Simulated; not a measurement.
# Pb2Dy2Au2, r2SCAN: a self-consistent calculation at fixed positions

Program: an electronic-structure code (development build), plane waves with its own PAW datasets. The cell is a slab in vacuum. It was generated, and needn't be a real material.

## Input

Lengths are in Å, energies in eV and positions fractional. Keys for the starting density, mixing and convergence are left out.

```yaml
crystal:
  lattice:
    - [4.707719, 0.0, 0.0]
    - [2.3532, 4.113221, 0.0]
    - [0.0, 0.0, 16.079777]
  atoms:
    - { symbol: Pb, position: [0.158108, 0.062591, 0.046354] }
    - { symbol: Pb, position: [0.461794, 0.444738, 0.304838] }
    - { symbol: Dy, position: [0.80299, 0.742822, 0.172619] }
    - { symbol: Dy, position: [0.087541, 0.128408, 0.423294] }
    - { symbol: Au, position: [0.417097, 0.428005, 0.113428] }
    - { symbol: Au, position: [0.728315, 0.739575, 0.369753] }
kpoints:
  mp_grid: { grid: [5, 5, 1], shift: [0.0, 0.0, 0.0] }
magnetization:
  spin_polarized: false
scf:
  occupations: { method: fermi_dirac, width: 0.1043 }
  lower_state_search: standard
hamiltonian:
  pseudopotentials: { kind: paw }
  xc: r2scan
basis:
  ecutwfc: 500
```

## Result

- Free energy: -71396.8563 eV per cell, -11899.4761 eV per atom (its zero depends on the PAW datasets)
- Energy extrapolated to zero smearing: -71396.4758 eV per cell
- Valence electrons: 106
- k-points at the start of the run: 13
- Spin: not polarised

Electrons near each atom are the smooth valence density's integral over a sphere (radii in Å: Pb 1.40, Dy 1.40, Au 1.40). The spheres may overlap, only waves up to 11 Å⁻¹ are summed, and the values aren't ionic charges.

| Atom | Electrons |
|---|---|
| Pb 1 | 12.03 |
| Pb 2 | 12.21 |
| Dy 3 | 17.85 |
| Dy 4 | 17.88 |
| Au 5 | 18.00 |
| Au 6 | 18.10 |

Long-wave Fourier components of the smooth valence density, as the integral over the cell of the density times exp(-iG·r), in electrons:

| h k l | d, Å | Re | Im |
|---|---|---|---|
| 0 0 1 | 16.080 | 1.70 | -69.0 |
| 0 0 2 | 8.040 | 2.28 | 1.32 |
| 0 0 3 | 5.360 | 2.04 | -41.7 |
| 0 1 0 | 4.113 | -4.61 | 5.42 |
| 1 0 0 | 4.086 | -1.08 | 3.17 |
| 1 1 0 | 4.086 | -7.50 | -5.37 |
| 0 0 4 | 4.020 | -33.3 | 3.94 |
| 0 1 1 | 3.985 | 3.32 | 10.3 |
| 0 1 -1 | 3.985 | -17.4 | -11.5 |
| 1 0 1 | 3.960 | 1.19 | -2.03 |
| 1 0 -1 | 3.960 | -18.8 | -15.2 |
| 1 1 1 | 3.960 | 10.2 | 23.1 |
| 1 1 -1 | 3.960 | 0.38 | 6.82 |
| 0 1 2 | 3.662 | 18.5 | -6.05 |

This state isn't known to be the ground state. Spin polarisation was switched off, and a magnetic state may lie much lower.
